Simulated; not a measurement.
# CaTiO3, r2SCAN0: a self-consistent calculation at fixed positions

Program: an electronic-structure code (development build), plane waves with its own PAW datasets. The cell is strained, with displaced atoms. It was generated, and needn't be a real material.

## Input

Lengths are in Å, energies in eV and positions fractional. Keys for the starting density, mixing and convergence are left out.

```yaml
crystal:
  lattice:
    - [3.925365, 0.002814, -1.9e-05]
    - [0.002814, 3.917559, -0.033276]
    - [-1.9e-05, -0.033276, 3.916309]
  atoms:
    - { symbol: Ca, position: [0.978324, 0.017984, 0.025959] }
    - { symbol: Ti, position: [0.49513, 0.510269, 0.491094], spin: 1.0 }
    - { symbol: O, position: [0.99954, 0.520096, 0.506569] }
    - { symbol: O, position: [0.480649, 0.012436, 0.512932] }
    - { symbol: O, position: [0.509147, 0.495245, 0.001858] }
kpoints:
  mp_grid: { grid: [3, 3, 3], shift: [0, 0, 0] }
magnetization:
  spin_polarized: true
scf:
  occupations: { method: methfessel_paxton, width: 0.0262 }
hamiltonian:
  pseudopotentials: { kind: paw }
  xc: r2scan0
basis:
  ecutwfc: 500
```

## Result

The hybrid ran on the mesh above. Its free energy and density were then corrected to a 5×5×5 mesh, by adding the change that an r2SCAN run showed between the two meshes.

- Free energy: -6038.0229 eV per cell, -1207.6046 eV per atom (its zero depends on the PAW datasets)
- Valence electrons: 40
- k-points at the start of the run: 14
- Spin: collinear, with every site's spin moment under 0.01 μB

Electrons near each atom are the smooth valence density's integral over a sphere (radii in Å: Ca 1.40, Ti 1.40, O 0.95). The spheres may overlap, only waves up to 11 Å⁻¹ are summed, and the values aren't ionic charges.

| Atom | Electrons |
|---|---|
| Ca 1 | 8.27 |
| Ti 2 | 11.85 |
| O 3 | 5.78 |
| O 4 | 5.78 |
| O 5 | 5.78 |

Long-wave Fourier components of the smooth valence density, as the integral over the cell of the density times exp(-iG·r), in electrons:

| h k l | d, Å | Re | Im |
|---|---|---|---|
| 1 0 0 | 3.925 | -6.93 | 0.34 |
| 0 1 0 | 3.917 | -6.90 | -0.13 |
| 0 0 1 | 3.916 | -6.97 | -1.00 |
| 0 1 -1 | 2.793 | 7.45 | -1.12 |
| 1 1 0 | 2.775 | 7.50 | 0.13 |
| 1 0 1 | 2.772 | 7.45 | 1.09 |
| 1 0 -1 | 2.772 | 7.14 | 2.25 |
| 1 -1 0 | 2.771 | 7.37 | 0.12 |
| 0 1 1 | 2.746 | 7.20 | -1.57 |
| 1 1 -1 | 2.277 | 9.49 | 1.38 |
| 1 -1 1 | 2.275 | 9.55 | -0.08 |
| 1 1 1 | 2.251 | 9.35 | -1.57 |
| 1 -1 -1 | 2.249 | 8.88 | 2.79 |
| 2 0 0 | 1.963 | 16.7 | 1.59 |

This state isn't known to be the ground state. A hybrid can settle in a wrong state on a partly filled d or f shell, so these values are doubtful.
